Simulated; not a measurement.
# Ag3Bi3Se6, r2SCAN: a self-consistent calculation at fixed positions

Program: an electronic-structure code (development build), plane waves with its own PAW datasets. The cell is strained, with displaced atoms. It was generated, and needn't be a real material.

## Input

Lengths are in Å, energies in eV and positions fractional. Keys for the starting density, mixing and convergence are left out.

```yaml
crystal:
  lattice:
    - [4.285422, 0.002165, 0.00749]
    - [-2.140836, 3.707368, -0.005996]
    - [0.035245, -0.012232, 20.126987]
  atoms:
    - { symbol: Ag, position: [0.048457, 0.994051, 0.006348] }
    - { symbol: Bi, position: [0.054041, 0.972031, 0.493944] }
    - { symbol: Ag, position: [0.354892, 0.67177, 0.666372] }
    - { symbol: Ag, position: [0.710507, 0.356866, 0.327777] }
    - { symbol: Bi, position: [0.348766, 0.674399, 0.15252] }
    - { symbol: Bi, position: [0.720532, 0.394878, 0.828214] }
    - { symbol: Se, position: [0.981027, 0.994502, 0.250067] }
    - { symbol: Se, position: [0.044341, 0.007059, 0.744052] }
    - { symbol: Se, position: [0.288368, 0.665959, 0.924434] }
    - { symbol: Se, position: [0.631123, 0.288646, 0.078982] }
    - { symbol: Se, position: [0.287363, 0.621355, 0.402535] }
    - { symbol: Se, position: [0.644658, 0.352625, 0.596154] }
kpoints:
  mp_grid: { grid: [5, 5, 1], shift: [0.5, 0.0, 0.5] }
magnetization:
  spin_polarized: false
scf:
  occupations: { method: cold, width: 0.0232 }
  lower_state_search: "off"
hamiltonian:
  pseudopotentials: { kind: paw }
  xc: r2scan
basis:
  ecutwfc: 500
```

## Result

- Free energy: -92916.4834 eV per cell, -7743.0403 eV per atom (its zero depends on the PAW datasets)
- Energy extrapolated to zero smearing: -92916.4834 eV per cell
- Valence electrons: 198
- k-points at the start of the run: 13
- Spin: not polarised

Electrons near each atom are the smooth valence density's integral over a sphere (radii in Å: Ag 1.40, Bi 1.40, Se 1.40). The spheres may overlap, only waves up to 11 Å⁻¹ are summed, and the values aren't ionic charges.

| Atom | Electrons |
|---|---|
| Ag 1 | 17.94 |
| Bi 2 | 12.56 |
| Ag 3 | 17.89 |
| Ag 4 | 17.91 |
| Bi 5 | 12.61 |
| Bi 6 | 12.57 |
| Se 7 | 14.90 |
| Se 8 | 14.97 |
| Se 9 | 14.95 |
| Se 10 | 15.08 |
| Se 11 | 14.95 |
| Se 12 | 14.92 |

Long-wave Fourier components of the smooth valence density, as the integral over the cell of the density times exp(-iG·r), in electrons:

| h k l | d, Å | Re | Im |
|---|---|---|---|
| 0 0 1 | 20.127 | 2.65 | -1.13 |
| 0 0 2 | 10.063 | -2.35 | -4.01 |
| 0 0 3 | 6.709 | 26.4 | -5.96 |
| 0 0 4 | 5.032 | -3.69 | -2.97 |
| 0 0 5 | 4.025 | -1.24 | -2.84 |
| 1 0 0 | 3.712 | 5.40 | -10.4 |
| 1 -1 0 | 3.709 | -2.25 | -12.5 |
| 0 1 0 | 3.708 | -4.69 | 3.42 |
| 1 0 1 | 3.652 | 14.6 | -5.75 |
| 1 -1 1 | 3.650 | 1.61 | 1.28 |
| 1 0 -1 | 3.649 | -4.54 | 0.00 |
| 0 1 -1 | 3.648 | 19.3 | 2.35 |
| 0 1 1 | 3.646 | 3.48 | -2.43 |
| 1 -1 -1 | 3.645 | 0.96 | -2.96 |

This state isn't known to be the ground state.
